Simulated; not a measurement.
# Si2Os2Th, r2SCAN: a self-consistent calculation at fixed positions

Program: an electronic-structure code (development build), plane waves with its own PAW datasets. The cell is a known structure type with other elements put in, then strained and with its atoms displaced. It was generated, and needn't be a real material.

## Input

Lengths are in Å, energies in eV and positions fractional. Keys for the starting density, mixing and convergence are left out.

```yaml
crystal:
  lattice:
    - [-0.017155, 3.974719, -0.009252]
    - [3.999733, -0.017155, -0.007928]
    - [2.0019, 1.991166, -5.2869]
  atoms:
    - { symbol: Si, position: [0.379768, 0.416781, 0.22888] }
    - { symbol: Si, position: [0.606907, 0.615494, 0.773445] }
    - { symbol: Os, position: [0.746741, 0.292252, 0.478608] }
    - { symbol: Os, position: [0.301915, 0.757342, 0.476475] }
    - { symbol: Th, position: [0.018616, 0.989008, 0.016769] }
kpoints:
  mp_grid: { grid: [5, 5, 4], shift: [0.5, 0.0, 0.0] }
magnetization:
  spin_polarized: false
scf:
  occupations: { method: gaussian, width: 0.0283 }
  lower_state_search: "off"
hamiltonian:
  pseudopotentials: { kind: paw }
  xc: r2scan
basis:
  ecutwfc: 500
```

## Result

- Free energy: -37320.3682 eV per cell, -7464.0736 eV per atom (its zero depends on the PAW datasets)
- Energy extrapolated to zero smearing: -37320.3675 eV per cell
- Valence electrons: 52
- k-points at the start of the run: 51
- Spin: not polarised

Electrons near each atom are the smooth valence density's integral over a sphere (radii in Å: Si 1.40, Os 1.40, Th 1.40). The spheres may overlap, only waves up to 11 Å⁻¹ are summed, and the values aren't ionic charges.

| Atom | Electrons |
|---|---|
| Si 1 | 4.38 |
| Si 2 | 3.91 |
| Os 3 | 15.21 |
| Os 4 | 15.23 |
| Th 5 | 8.64 |

Long-wave Fourier components of the smooth valence density, as its integral over the cell times exp(-iG·r), in electrons:

| h k l | d, Å | Re | Im |
|---|---|---|---|
| 0 0 1 | 5.278 | -17.4 | -4.63 |
| 0 1 1 | 3.745 | 5.74 | 0.05 |
| 0 1 0 | 3.735 | 0.29 | 1.08 |
| 1 0 1 | 3.725 | 6.42 | -1.38 |
| 1 0 0 | 3.714 | -0.93 | -0.21 |
| 1 -1 0 | 2.832 | -11.4 | -0.37 |
| 1 1 1 | 2.807 | -11.8 | 2.25 |
| 0 1 2 | 2.647 | 1.75 | -0.77 |
| 1 0 2 | 2.641 | 0.91 | -1.24 |
| 0 0 2 | 2.639 | 16.3 | 3.83 |
| 0 1 -1 | 2.637 | 4.97 | -0.05 |
| 1 0 -1 | 2.628 | 6.22 | -0.83 |
| 1 -1 1 | 2.496 | 16.4 | 1.38 |
| 1 -1 -1 | 2.495 | 16.2 | -2.13 |

This state isn't known to be the ground state.
